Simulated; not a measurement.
# F6TiAg, PBE: a self-consistent calculation at fixed positions

Program: an electronic-structure code (development build), plane waves with its own PAW datasets. The cell matches entry 1509334 of the Crystallography Open Database, at 1.023 times its volume per atom.

## Input

Lengths are in Å, energies in eV and positions fractional. Keys for the starting density, mixing and convergence are left out.

```yaml
crystal:
  lattice:
    - [5.20002, 0.0, 0.0]
    - [-2.479321, 4.572047, 0.0]
    - [-0.126756, -3.020275, 4.854793]
  atoms:
    - { symbol: F, position: [0.5802, 0.4397, 0.7236] }
    - { symbol: F, position: [0.4198, 0.5603, 0.2764] }
    - { symbol: Ti, position: [0.5, 0.0, 0.5] }
    - { symbol: F, position: [0.2685, 0.8775, 0.7277] }
    - { symbol: F, position: [0.7315, 0.1225, 0.2723] }
    - { symbol: F, position: [0.8632, 0.1258, 0.7329] }
    - { symbol: F, position: [0.1368, 0.8742, 0.2671] }
    - { symbol: Ag, position: [0.0, 0.0, 0.0] }
kpoints:
  mp_grid: { grid: [4, 5, 4], shift: [0.0, 0.0, 0.0] }
magnetization:
  spin_polarized: false
scf:
  occupations: { method: fermi_dirac }
  lower_state_search: "off"
hamiltonian:
  pseudopotentials: { kind: paw }
  xc: pbe
basis:
  ecutwfc: 420
```

## Result

- Free energy: -14943.8260 eV per cell, -1867.9782 eV per atom (its zero depends on the PAW datasets)
- Energy extrapolated to zero smearing: -14943.7415 eV per cell
- Valence electrons: 73
- k-points at the start of the run: 42
- Spin: not polarised

Electrons near each atom are the smooth valence density's integral over a sphere (radii in Å: F 0.96, Ti 1.40, Ag 1.40). The spheres may overlap, only waves up to 11 Å⁻¹ are summed, and the values aren't ionic charges.

| Atom | Electrons |
|---|---|
| F 1 | 6.70 |
| F 2 | 6.70 |
| Ti 3 | 12.13 |
| F 4 | 6.69 |
| F 5 | 6.69 |
| F 6 | 6.69 |
| F 7 | 6.69 |
| Ag 8 | 17.80 |

Long-wave Fourier components of the smooth valence density, as the integral over the cell of the density times exp(-iG·r), in electrons:

| h k l | d, Å | Re | Im |
|---|---|---|---|
| 0 0 1 | 4.855 | 1.20 | 0.00 |
| 0 1 -1 | 4.355 | 1.27 | 0.00 |
| 1 0 0 | 4.354 | 2.06 | 0.00 |
| 1 -1 0 | 4.285 | 3.61 | 0.00 |
| 0 1 0 | 3.882 | 28.7 | 0.00 |
| 1 0 -1 | 3.881 | 26.8 | 0.00 |
| 1 -1 1 | 3.790 | 27.4 | 0.00 |
| 0 1 -2 | 2.840 | 14.4 | 0.00 |
| 1 0 1 | 2.840 | 17.2 | 0.00 |
| 1 -1 -1 | 2.838 | 14.7 | 0.00 |
| 1 1 -1 | 2.660 | 5.74 | 0.00 |
| 1 -2 1 | 2.599 | 3.60 | 0.00 |
| 2 -1 0 | 2.599 | 2.29 | 0.00 |
| 0 1 1 | 2.463 | 8.17 | 0.00 |

This state isn't known to be the ground state.
